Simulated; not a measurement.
# Se4Cr2, PBEsol +U with spin-orbit coupling: a self-consistent calculation at fixed positions

Program: an electronic-structure code (development build), plane waves with its own PAW datasets. The cell is a known structure type with other elements put in, then strained and with its atoms displaced. It was generated, and needn't be a real material.

## Input

Lengths are in Å, energies in eV and positions fractional. Keys for the starting density, mixing and convergence are left out.

```yaml
crystal:
  lattice:
    - [3.983801, 0.04265, 0.036494]
    - [0.04265, 3.82239, 0.057901]
    - [0.074457, 0.118132, 7.562335]
  atoms:
    - { symbol: Se, position: [0.986552, 0.977128, 0.007265] }
    - { symbol: Se, position: [0.496145, 0.488338, 0.998832] }
    - { symbol: Se, position: [0.509204, 0.005509, 0.620047] }
    - { symbol: Se, position: [0.985505, 0.496466, 0.373399] }
    - { symbol: Cr, position: [0.502776, 0.015193, 0.27324], spin: 3, spin_axis: [0.00984, 0.01562, 0.99983] }
    - { symbol: Cr, position: [0.005086, 0.481789, 0.735753], spin: 3, spin_axis: [0.00984, 0.01562, 0.99983] }
kpoints:
  mp_grid: { grid: [5, 5, 3], shift: [0.0, 0.5, 0.0] }
magnetization:
  noncollinear: true
  spin_orbit: true
scf:
  occupations: { method: fermi_dirac }
hamiltonian:
  pseudopotentials: { kind: paw_fr }
  xc: pbesol
  hubbard:
    projectors: all-electron-ortho-atomic
    sites: [{ species: Cr, l: d, u_eff: 1.94 }]
basis:
  ecutwfc: 420
```

## Result

- Free energy: -28393.9998 eV per cell, -4732.3333 eV per atom (its zero depends on the PAW datasets)
- Energy extrapolated to zero smearing: -28393.9593 eV per cell
- Valence electrons: 92
- k-points at the start of the run: 75
- Spin: spinor wavefunctions
- Total spin moment of the cell: about (-2.2, -5.9, 0.6) μB

Electrons near each atom are the smooth valence density's integral over a sphere (radii in Å: Se 1.40, Cr 1.40). The spheres may overlap, only waves up to 11 Å⁻¹ are summed, and the values aren't ionic charges. The spin moments are the program's own, under a smooth weight round each atom that overlaps its neighbours', so an atom can show some of a neighbour's spin and they needn't add up to the total.

| Atom | Electrons | Spin moment (x, y, z), μB |
|---|---|---|
| Se 1 | 14.95 | 0.04, 0.10, -0.01 |
| Se 2 | 14.95 | 0.04, 0.10, -0.01 |
| Se 3 | 14.88 | 0.12, 0.33, -0.03 |
| Se 4 | 14.87 | 0.12, 0.33, -0.03 |
| Cr 5 | 12.95 | -1.13, -3.09, 0.28 |
| Cr 6 | 12.90 | -1.15, -3.13, 0.31 |

Eigenvalues of the Hubbard occupation matrices (spin and orbital together):

- Cr 5 3d: 0.06 0.08 0.10 0.11 0.14 0.82 0.82 0.88 0.91 0.95
- Cr 6 3d: 0.06 0.09 0.09 0.10 0.12 0.84 0.86 0.88 0.89 0.94

Long-wave Fourier components of the smooth valence density, as its integral over the cell times exp(-iG·r), in electrons:

| h k l | d, Å | Re | Im |
|---|---|---|---|
| 0 0 1 | 7.559 | 5.32 | -0.92 |
| 1 0 0 | 3.983 | -0.08 | 2.48 |
| 0 1 0 | 3.820 | -0.08 | -2.10 |
| 0 0 2 | 3.779 | 4.37 | 0.26 |
| 1 0 1 | 3.551 | 1.76 | 2.57 |
| 1 0 -1 | 3.497 | 0.03 | -3.63 |
| 0 1 1 | 3.452 | -0.64 | -2.63 |
| 0 1 -1 | 3.369 | -1.36 | 5.63 |
| 1 1 0 | 2.787 | -17.9 | 3.41 |
| 1 0 2 | 2.767 | -1.51 | 16.0 |
| 0 1 2 | 2.729 | 1.01 | -14.8 |
| 1 -1 0 | 2.728 | -17.4 | -0.96 |
| 1 0 -2 | 2.716 | -0.79 | -14.3 |
| 0 1 -2 | 2.647 | 0.84 | 19.4 |

This state isn't known to be the ground state.
